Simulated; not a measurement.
# V2Cl2O6N6, revPBE: a self-consistent calculation at fixed positions

Program: an electronic-structure code (development build), plane waves with its own PAW datasets. The cell is a known structure type with other elements put in, at an estimated volume. It was generated, and needn't be a real material.

## Input

Lengths are in Å, energies in eV and positions fractional. Keys for the starting density, mixing and convergence are left out.

```yaml
crystal:
  lattice:
    - [7.320564, 0.0, 0.0]
    - [-3.660282, 6.339795, 0.0]
    - [0.0, 0.0, 6.167055]
  atoms:
    - { symbol: V, position: [0.6667, 0.3333, 0.28987] }
    - { symbol: V, position: [0.3334, 0.6667, 0.78987] }
    - { symbol: Cl, position: [0.6667, 0.3333, 0.6626] }
    - { symbol: Cl, position: [0.3334, 0.6667, 0.1626] }
    - { symbol: O, position: [0.8637, 0.7274, 0.0581] }
    - { symbol: O, position: [0.1363, 0.8637, 0.5581] }
    - { symbol: O, position: [0.2726, 0.1363, 0.0581] }
    - { symbol: O, position: [0.1363, 0.2726, 0.5581] }
    - { symbol: O, position: [0.8637, 0.1363, 0.0581] }
    - { symbol: O, position: [0.7274, 0.8637, 0.5581] }
    - { symbol: "N", position: [0.7935, 0.5869, 0.1828] }
    - { symbol: "N", position: [0.2066, 0.7935, 0.6828] }
    - { symbol: "N", position: [0.4131, 0.2066, 0.1828] }
    - { symbol: "N", position: [0.2065, 0.4131, 0.6828] }
    - { symbol: "N", position: [0.7934, 0.2065, 0.1828] }
    - { symbol: "N", position: [0.5869, 0.7934, 0.6828] }
kpoints:
  mp_grid: { grid: [3, 3, 3], shift: [0.0, 0.0, 0.0] }
magnetization:
  spin_polarized: false
scf:
  occupations: { method: fermi_dirac, width: 0.0156 }
  lower_state_search: "off"
hamiltonian:
  pseudopotentials: { kind: paw }
  xc: revpbe
basis:
  ecutwfc: 420
```

## Result

- Free energy: -13709.0975 eV per cell, -856.8186 eV per atom (its zero depends on the PAW datasets)
- Energy extrapolated to zero smearing: -13709.0790 eV per cell
- Valence electrons: 106
- k-points at the start of the run: 14
- Spin: not polarised

Electrons near each atom are the smooth valence density's integral over a sphere (radii in Å: V 1.40, Cl 1.28, O 0.95, N 1.02). The spheres may overlap, only waves up to 11 Å⁻¹ are summed, and the values aren't ionic charges.

| Atom | Electrons |
|---|---|
| V 1 | 13.94 |
| V 2 | 13.94 |
| Cl 3 | 6.20 |
| Cl 4 | 6.20 |
| O 5 | 5.98 |
| O 6 | 5.98 |
| O 7 | 5.98 |
| O 8 | 5.98 |
| O 9 | 5.98 |
| O 10 | 5.98 |
| N 11 | 5.71 |
| N 12 | 5.71 |
| N 13 | 5.71 |
| N 14 | 5.71 |
| N 15 | 5.71 |
| N 16 | 5.71 |

Long-wave Fourier components of the smooth valence density, as its integral over the cell times exp(-iG·r), in electrons:

| h k l | d, Å | Re | Im |
|---|---|---|---|
| 0 1 0 | 6.340 | -7.35 | 0.00 |
| 1 0 0 | 6.340 | -7.36 | 0.01 |
| 1 -1 0 | 6.340 | -7.36 | 0.01 |
| 0 1 1 | 4.421 | -21.9 | -0.65 |
| 0 1 -1 | 4.421 | 21.9 | -0.65 |
| 1 0 1 | 4.421 | 21.9 | 0.65 |
| 1 0 -1 | 4.421 | -21.9 | 0.65 |
| 1 -1 1 | 4.421 | -21.9 | -0.65 |
| 1 -1 -1 | 4.421 | 21.9 | -0.65 |
| 1 1 0 | 3.660 | 18.1 | -0.01 |
| 1 -2 0 | 3.660 | 18.1 | -0.01 |
| 2 -1 0 | 3.660 | 18.1 | -0.02 |
| 0 2 0 | 3.170 | -31.7 | 0.00 |
| 2 0 0 | 3.170 | -31.7 | 0.01 |

This state isn't known to be the ground state.
